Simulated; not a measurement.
# Ir6Sc2B2, a composed functional: a self-consistent calculation at fixed positions

Program: an electronic-structure code (development build), plane waves with its own PAW datasets. The cell is strained, with displaced atoms. It was generated, and needn't be a real material.

## Input

Lengths are in Å, energies in eV and positions fractional. Keys for the starting density, mixing and convergence are left out.

```yaml
crystal:
  lattice:
    - [7.897278, -0.09969, 0.043243]
    - [-0.049845, 4.012348, 0.015759]
    - [0.021621, 0.015759, 3.961749]
  atoms:
    - { symbol: Ir, position: [0.004381, 0.473878, 0.48251] }
    - { symbol: Ir, position: [0.491246, 0.510244, 0.497573] }
    - { symbol: Ir, position: [0.23991, 0.005823, 0.488258] }
    - { symbol: Ir, position: [0.743289, 0.993972, 0.548659] }
    - { symbol: Ir, position: [0.247039, 0.510021, 0.019967] }
    - { symbol: Ir, position: [0.755721, 0.479546, 0.013761] }
    - { symbol: Sc, position: [0.989429, 0.997698, 0.018894] }
    - { symbol: Sc, position: [0.491726, 0.00237, 0.018781] }
    - { symbol: B, position: [0.262703, 0.525477, 0.497377] }
    - { symbol: B, position: [0.756963, 0.503548, 0.500133] }
kpoints:
  mp_grid: { grid: [3, 5, 5], shift: [0.5, 0.5, 0.5] }
magnetization:
  spin_polarized: false
scf:
  occupations: { method: fermi_dirac, width: 0.0891 }
  lower_state_search: "off"
hamiltonian:
  pseudopotentials: { kind: paw }
  xc: { exchange: r2scan, correlation: pbe }
basis:
  ecutwfc: 500
```

## Result

- Free energy: -76278.7850 eV per cell, -7627.8785 eV per atom (its zero depends on the PAW datasets)
- Energy extrapolated to zero smearing: -76278.7359 eV per cell
- Valence electrons: 130
- k-points at the start of the run: 38
- Spin: not polarised

Electrons near each atom are the smooth valence density's integral over a sphere (radii in Å: Ir 1.40, Sc 1.40, B 1.15). The spheres may overlap, only waves up to 11 Å⁻¹ are summed, and the values aren't ionic charges.

| Atom | Electrons |
|---|---|
| Ir 1 | 16.62 |
| Ir 2 | 16.67 |
| Ir 3 | 16.58 |
| Ir 4 | 16.54 |
| Ir 5 | 16.64 |
| Ir 6 | 16.60 |
| Sc 7 | 9.93 |
| Sc 8 | 9.86 |
| B 9 | 4.79 |
| B 10 | 4.35 |

Long-wave Fourier components of the smooth valence density, as its integral over the cell times exp(-iG·r), in electrons:

| h k l | d, Å | Re | Im |
|---|---|---|---|
| 1 0 0 | 7.895 | 1.11 | -1.13 |
| 0 1 0 | 4.011 | -12.8 | -1.68 |
| 0 0 1 | 3.962 | -12.6 | -3.27 |
| 2 0 0 | 3.947 | -13.0 | 0.85 |
| 1 -1 0 | 3.613 | -1.79 | 3.73 |
| 1 0 1 | 3.557 | -4.36 | 0.23 |
| 1 1 0 | 3.541 | 1.38 | -1.41 |
| 1 0 -1 | 3.525 | 5.32 | 2.96 |
| 2 -1 0 | 2.850 | -4.20 | -1.18 |
| 0 1 1 | 2.830 | -4.29 | 3.97 |
| 2 0 1 | 2.812 | -4.52 | 0.10 |
| 0 1 -1 | 2.807 | -3.61 | -3.86 |
| 2 0 -1 | 2.781 | -5.05 | 5.40 |
| 2 1 0 | 2.779 | -4.30 | -2.35 |

This state isn't known to be the ground state.
